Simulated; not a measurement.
# Al2LuGe2, PBE: a self-consistent calculation at fixed positions

Program: an electronic-structure code (development build), plane waves with its own PAW datasets. The cell is strained, with displaced atoms. It was generated, and needn't be a real material.

## Input

Lengths are in Å, energies in eV and positions fractional. Keys for the starting density, mixing and convergence are left out.

```yaml
crystal:
  lattice:
    - [4.094674, 0.015603, 0.029595]
    - [-2.033824, 3.537312, 0.00967]
    - [0.047061, 0.044927, 6.47345]
  atoms:
    - { symbol: Al, position: [0.328053, 0.701972, 0.652985] }
    - { symbol: Al, position: [0.664739, 0.271921, 0.373341] }
    - { symbol: Lu, position: [0.057661, 0.075225, 0.018337] }
    - { symbol: Ge, position: [0.329724, 0.628094, 0.206169] }
    - { symbol: Ge, position: [0.599387, 0.226563, 0.73436] }
kpoints:
  mp_grid: { grid: [5, 5, 3], shift: [0.0, 0.5, 0.5] }
magnetization:
  spin_polarized: false
scf:
  occupations: { method: fermi_dirac }
  lower_state_search: "off"
hamiltonian:
  pseudopotentials: { kind: paw }
  xc: pbe
basis:
  ecutwfc: 420
```

## Result

- Free energy: -24395.4411 eV per cell, -4879.0882 eV per atom (its zero depends on the PAW datasets)
- Energy extrapolated to zero smearing: -24395.4025 eV per cell
- Valence electrons: 59
- k-points at the start of the run: 38
- Spin: not polarised

Electrons near each atom are the smooth valence density's integral over a sphere (radii in Å: Al 1.40, Lu 1.40, Ge 1.40). The spheres may overlap, only waves up to 11 Å⁻¹ are summed, and the values aren't ionic charges.

| Atom | Electrons |
|---|---|
| Al 1 | 2.61 |
| Al 2 | 2.25 |
| Lu 3 | 23.14 |
| Ge 4 | 13.41 |
| Ge 5 | 13.59 |

Long-wave Fourier components of the smooth valence density, as its integral over the cell times exp(-iG·r), in electrons:

| h k l | d, Å | Re | Im |
|---|---|---|---|
| 0 0 1 | 6.473 | 22.0 | -1.95 |
| 1 0 0 | 3.557 | 2.93 | -9.85 |
| 0 1 0 | 3.545 | 10.6 | -11.5 |
| 1 -1 0 | 3.534 | 6.73 | 4.68 |
| 0 0 2 | 3.236 | -1.45 | -11.4 |
| 1 0 1 | 3.143 | 2.10 | -14.7 |
| 0 1 1 | 3.127 | 28.5 | 1.30 |
| 1 -1 1 | 3.109 | 33.6 | -0.85 |
| 1 -1 -1 | 3.095 | 1.86 | 11.3 |
| 1 0 -1 | 3.092 | 30.2 | -3.82 |
| 0 1 -1 | 3.091 | -1.35 | -11.2 |
| 1 0 2 | 2.417 | 19.5 | -3.30 |
| 0 1 2 | 2.407 | 16.6 | -3.72 |
| 1 -1 2 | 2.393 | 25.6 | -0.25 |

This state isn't known to be the ground state.
